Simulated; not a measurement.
# Dy3Au3Ga2Y2N2, r2SCAN: a self-consistent calculation at fixed positions

Program: an electronic-structure code (development build), plane waves with its own PAW datasets. The cell is a stack of two films. It was generated, and needn't be a real material.

## Input

Lengths are in Å, energies in eV and positions fractional. Keys for the starting density, mixing and convergence are left out.

```yaml
crystal:
  lattice:
    - [3.623871, 0.012016, 0.09177]
    - [-0.012016, -3.517956, -0.00911]
    - [0.478132, 0.047466, 18.828104]
  atoms:
    - { symbol: Dy, position: [0.401973, 0.831431, 0.148143] }
    - { symbol: Dy, position: [0.455171, 0.847754, 0.334749] }
    - { symbol: Dy, position: [0.369751, 0.825458, 0.519568] }
    - { symbol: Au, position: [0.905827, 0.36303, 0.046502] }
    - { symbol: Au, position: [0.9846, 0.379069, 0.242036] }
    - { symbol: Au, position: [0.952716, 0.346741, 0.424365] }
    - { symbol: Ga, position: [0.392032, 0.107116, 0.684398] }
    - { symbol: Ga, position: [0.912556, 0.643332, 0.622252] }
    - { symbol: "Y", position: [0.48107, 0.083474, 0.924452] }
    - { symbol: "Y", position: [0.960655, 0.627752, 0.803967] }
    - { symbol: "N", position: [0.450396, 0.119894, 0.793225] }
    - { symbol: "N", position: [0.905408, 0.617569, 0.927207] }
kpoints:
  mp_grid: { grid: [5, 5, 1], shift: [0.0, 0.0, 0.5] }
magnetization:
  spin_polarized: false
scf:
  occupations: { method: fermi_dirac, width: 0.031 }
  lower_state_search: standard
hamiltonian:
  pseudopotentials: { kind: paw }
  xc: r2scan
basis:
  ecutwfc: 500
```

## Result

- Free energy: -87410.4070 eV per cell, -7284.2006 eV per atom (its zero depends on the PAW datasets)
- Energy extrapolated to zero smearing: -87410.3134 eV per cell
- Valence electrons: 175
- k-points at the start of the run: 13
- Spin: not polarised

Electrons near each atom are the smooth valence density's integral over a sphere (radii in Å: Dy 1.40, Au 1.40, Ga 1.40, Y 1.40, N 1.02). The spheres may overlap, only waves up to 11 Å⁻¹ are summed, and the values aren't ionic charges.

| Atom | Electrons |
|---|---|
| Dy 1 | 17.84 |
| Dy 2 | 17.88 |
| Dy 3 | 17.94 |
| Au 4 | 17.86 |
| Au 5 | 17.99 |
| Au 6 | 17.97 |
| Ga 7 | 12.03 |
| Ga 8 | 12.12 |
| Y 9 | 8.96 |
| Y 10 | 8.95 |
| N 11 | 4.81 |
| N 12 | 4.81 |

Long-wave Fourier components of the smooth valence density, as its integral over the cell times exp(-iG·r), in electrons:

| h k l | d, Å | Re | Im |
|---|---|---|---|
| 0 0 1 | 18.810 | -11.1 | -20.4 |
| 0 0 2 | 9.405 | 0.18 | -4.04 |
| 0 0 3 | 6.270 | 0.75 | -2.70 |
| 0 0 4 | 4.702 | -3.44 | 1.39 |
| 0 0 5 | 3.762 | -2.49 | -5.00 |
| 1 0 0 | 3.620 | 3.09 | -8.85 |
| 1 0 1 | 3.589 | 2.56 | 8.24 |
| 1 0 -1 | 3.522 | 7.08 | 14.4 |
| 0 1 0 | 3.518 | -2.13 | 8.79 |
| 0 1 -1 | 3.461 | -5.31 | -20.5 |
| 0 1 1 | 3.455 | -5.61 | -7.43 |
| 1 0 2 | 3.438 | -0.14 | 7.54 |
| 1 0 -2 | 3.323 | 12.7 | 5.50 |
| 0 1 -2 | 3.300 | -13.8 | 0.82 |

This state isn't known to be the ground state.
